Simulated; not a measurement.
# LuNi5, LDA +U: a self-consistent calculation at fixed positions

Program: an electronic-structure code (development build), plane waves with its own PAW datasets. The cell is a slab in vacuum. It was generated, and needn't be a real material.

## Input

Lengths are in Å, energies in eV and positions fractional. Keys for the starting density, mixing and convergence are left out.

```yaml
crystal:
  lattice:
    - [4.924246, 0.0, 0.0]
    - [-2.455835, 4.268611, 0.0]
    - [0.0, 0.0, 19.12130397]
  atoms:
    - { symbol: Lu, position: [0.965632, 0.016083, 0.44748818], spin: 0.0 }
    - { symbol: Ni, position: [0.470557, 0.947157, 0.54786557], spin: 2.0 }
    - { symbol: Ni, position: [0.462064, 0.499401, 0.55546965], spin: -2.0 }
    - { symbol: Ni, position: [0.007982, 0.477231, 0.55361407], spin: 2.0 }
    - { symbol: Ni, position: [0.323431, 0.655063, 0.4518271], spin: -2.0 }
    - { symbol: Ni, position: [0.644977, 0.302543, 0.44453035], spin: 2.0 }
kpoints:
  mp_grid: { grid: [4, 4, 1], shift: [0.0, 0.0, 0.0] }
magnetization:
  spin_polarized: true
scf:
  occupations: { method: gaussian, width: 0.0575 }
hamiltonian:
  pseudopotentials: { kind: paw }
  xc: lda
  hubbard:
    projectors: all-electron-ortho-atomic
    sites: [{ species: Ni, l: d, u: 6.31, j: 0.74 }]
efield:
  axis: 3
  dipole_correction: true
  amplitude: -0.165
basis:
  ecutwfc: 420
```

## Result

- Free energy: -43343.9155 eV per cell, -7223.9859 eV per atom (its zero depends on the PAW datasets)
- Energy extrapolated to zero smearing: -43343.9136 eV per cell
- Valence electrons: 115
- k-points at the start of the run: 10
- Spin: collinear
- Total spin moment of the cell: about 1.9 μB

Electrons near each atom are the smooth valence density's integral over a sphere (radii in Å: Lu 1.40, Ni 1.38). The spheres may overlap, only waves up to 11 Å⁻¹ are summed, and the values aren't ionic charges. The spin moments are the program's own, from other spheres that don't overlap.

| Atom | Electrons | Spin moment, μB |
|---|---|---|
| Lu 1 | 22.80 | -0.01 |
| Ni 2 | 17.75 | 0.90 |
| Ni 3 | 17.66 | -0.90 |
| Ni 4 | 17.62 | 0.92 |
| Ni 5 | 17.86 | 0.03 |
| Ni 6 | 17.43 | 0.95 |

Long-wave Fourier components of the smooth valence density, as its integral over the cell times exp(-iG·r), in electrons:

| h k l | d, Å | Re | Im |
|---|---|---|---|
| 0 0 1 | 19.121 | -108 | -2.09 |
| 0 0 2 | 9.561 | 88.0 | 3.75 |
| 0 0 3 | 6.374 | -59.0 | -4.72 |
| 0 0 4 | 4.780 | 26.0 | 4.95 |
| 0 1 0 | 4.269 | -10.0 | -0.94 |
| 1 0 0 | 4.268 | -11.7 | -4.77 |
| 1 -1 0 | 4.263 | -12.6 | 15.8 |
| 0 1 1 | 4.166 | 6.65 | -7.34 |
| 0 1 -1 | 4.166 | 11.7 | 8.64 |
| 1 0 1 | 4.166 | 14.8 | -0.74 |
| 1 0 -1 | 4.166 | 7.36 | 10.1 |
| 1 -1 1 | 4.161 | 10.9 | -20.3 |
| 1 -1 -1 | 4.161 | 13.3 | -9.80 |
| 0 1 2 | 3.898 | -2.32 | 14.8 |

This state isn't known to be the ground state.
